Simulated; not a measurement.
# CaSnB2Hg6, PBE: a self-consistent calculation at fixed positions

Program: an electronic-structure code (development build), plane waves with its own PAW datasets. The cell is a known structure type with other elements put in, then strained and with its atoms displaced. It was generated, and needn't be a real material.

## Input

Lengths are in Å, energies in eV and positions fractional. Keys for the starting density, mixing and convergence are left out.

```yaml
crystal:
  lattice:
    - [3.018034, 5.394504, -0.100685]
    - [-3.20089, 5.500076, -0.035672]
    - [-3.211669, 1.781684, 6.877335]
  atoms:
    - { symbol: Ca, position: [0.005761, 0.993569, 0.997146] }
    - { symbol: Sn, position: [0.516075, 0.987666, 0.505858] }
    - { symbol: B, position: [0.240416, 0.516096, 0.722334] }
    - { symbol: B, position: [0.75787, 0.47465, 0.286936] }
    - { symbol: Hg, position: [0.517854, 0.196889, 0.729376] }
    - { symbol: Hg, position: [0.276408, 0.777038, 0.727615] }
    - { symbol: Hg, position: [0.958236, 0.535525, 0.730275] }
    - { symbol: Hg, position: [0.491096, 0.779193, 0.267172] }
    - { symbol: Hg, position: [0.722836, 0.210577, 0.280737] }
    - { symbol: Hg, position: [0.053363, 0.450251, 0.270426] }
kpoints:
  mp_grid: { grid: [4, 4, 3], shift: [0.5, 0.5, 0.0] }
magnetization:
  spin_polarized: false
scf:
  occupations: { method: fermi_dirac }
  lower_state_search: "off"
hamiltonian:
  pseudopotentials: { kind: paw }
  xc: pbe
basis:
  ecutwfc: 420
```

## Result

- Free energy: -91017.6236 eV per cell, -9101.7624 eV per atom (its zero depends on the PAW datasets)
- Energy extrapolated to zero smearing: -91017.5714 eV per cell
- Valence electrons: 150
- k-points at the start of the run: 24
- Spin: not polarised

Electrons near each atom are the smooth valence density's integral over a sphere (radii in Å: Ca 1.40, Sn 1.40, B 1.15, Hg 1.40). The spheres may overlap, only waves up to 11 Å⁻¹ are summed, and the values aren't ionic charges.

| Atom | Electrons |
|---|---|
| Ca 1 | 8.46 |
| Sn 2 | 12.69 |
| B 3 | 4.77 |
| B 4 | 4.78 |
| Hg 5 | 18.99 |
| Hg 6 | 18.99 |
| Hg 7 | 19.16 |
| Hg 8 | 19.07 |
| Hg 9 | 19.00 |
| Hg 10 | 19.03 |

Long-wave Fourier components of the smooth valence density, as its integral over the cell times exp(-iG·r), in electrons:

| h k l | d, Å | Re | Im |
|---|---|---|---|
| 0 0 1 | 6.865 | -19.6 | 0.76 |
| 0 1 1 | 5.303 | -10.5 | 2.08 |
| 1 1 0 | 5.297 | -11.5 | 1.08 |
| 1 0 0 | 5.113 | -10.2 | 0.62 |
| 0 1 0 | 4.825 | -2.40 | 0.49 |
| 1 0 -1 | 4.787 | -4.70 | -2.58 |
| 1 1 1 | 4.762 | -5.36 | -2.19 |
| 1 1 -1 | 3.789 | 36.8 | 0.32 |
| 0 1 2 | 3.763 | 38.7 | 0.23 |
| 1 0 1 | 3.644 | 37.1 | -1.79 |
| 0 0 2 | 3.432 | -67.2 | 0.64 |
| 1 0 -2 | 3.307 | 9.80 | 0.15 |
| 0 1 -1 | 3.283 | 6.91 | -0.44 |
| 1 1 2 | 3.245 | 7.74 | 2.14 |

This state isn't known to be the ground state.
